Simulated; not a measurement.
# Na2In4As4, r2SCAN: a self-consistent calculation at fixed positions

Program: an electronic-structure code (development build), plane waves with its own PAW datasets. The cell is a known structure type with other elements put in, then strained and with its atoms displaced. It was generated, and needn't be a real material.

## Input

Lengths are in Å, energies in eV and positions fractional. Keys for the starting density, mixing and convergence are left out.

```yaml
crystal:
  lattice:
    - [4.108883, -0.068506, 0.021701]
    - [-2.113769, 3.544581, -0.068295]
    - [0.092284, -0.282075, 18.448816]
  atoms:
    - { symbol: Na, position: [0.023152, 0.072805, 0.49333] }
    - { symbol: Na, position: [0.002825, 0.070621, 0.0122] }
    - { symbol: In, position: [0.675231, 0.292703, 0.313466] }
    - { symbol: In, position: [0.304496, 0.634623, 0.820186] }
    - { symbol: In, position: [0.640089, 0.320334, 0.174202] }
    - { symbol: In, position: [0.329588, 0.682947, 0.680089] }
    - { symbol: As, position: [0.368677, 0.681467, 0.401904] }
    - { symbol: As, position: [0.636799, 0.395967, 0.886227] }
    - { symbol: As, position: [0.308735, 0.594279, 0.126894] }
    - { symbol: As, position: [0.724424, 0.436273, 0.608989] }
kpoints:
  mp_grid: { grid: [5, 5, 1], shift: [0.0, 0.5, 0.5] }
magnetization:
  spin_polarized: false
scf:
  occupations: { method: fermi_dirac }
  lower_state_search: "off"
hamiltonian:
  pseudopotentials: { kind: paw }
  xc: r2scan
basis:
  ecutwfc: 500
```

## Result

- Free energy: -44884.5617 eV per cell, -4488.4562 eV per atom (its zero depends on the PAW datasets)
- Energy extrapolated to zero smearing: -44884.4926 eV per cell
- Valence electrons: 130
- k-points at the start of the run: 13
- Spin: not polarised

Electrons near each atom are the smooth valence density's integral over a sphere (radii in Å: Na 1.40, In 1.40, As 1.40). The spheres may overlap, only waves up to 11 Å⁻¹ are summed, and the values aren't ionic charges.

| Atom | Electrons |
|---|---|
| Na 1 | 8.28 |
| Na 2 | 8.21 |
| In 3 | 11.43 |
| In 4 | 11.60 |
| In 5 | 11.75 |
| In 6 | 11.56 |
| As 7 | 13.94 |
| As 8 | 14.11 |
| As 9 | 14.32 |
| As 10 | 14.05 |

Long-wave Fourier components of the smooth valence density, as its integral over the cell times exp(-iG·r), in electrons:

| h k l | d, Å | Re | Im |
|---|---|---|---|
| 0 0 1 | 18.441 | -1.15 | -1.14 |
| 0 0 2 | 9.220 | -4.62 | -2.40 |
| 0 0 3 | 6.147 | -8.09 | -1.64 |
| 0 0 4 | 4.610 | -38.2 | 5.48 |
| 0 0 5 | 3.688 | 2.01 | -4.65 |
| 1 -1 0 | 3.597 | -15.2 | 5.16 |
| 1 -1 1 | 3.547 | 8.24 | 1.84 |
| 1 -1 -1 | 3.514 | 2.14 | -3.89 |
| 0 1 0 | 3.508 | -35.4 | -2.66 |
| 1 0 0 | 3.494 | -22.9 | -1.64 |
| 0 1 -1 | 3.466 | 7.02 | 0.19 |
| 1 0 -1 | 3.438 | -3.37 | -4.61 |
| 1 0 1 | 3.428 | 0.96 | 0.55 |
| 0 1 1 | 3.426 | -13.1 | -12.9 |

This state isn't known to be the ground state.
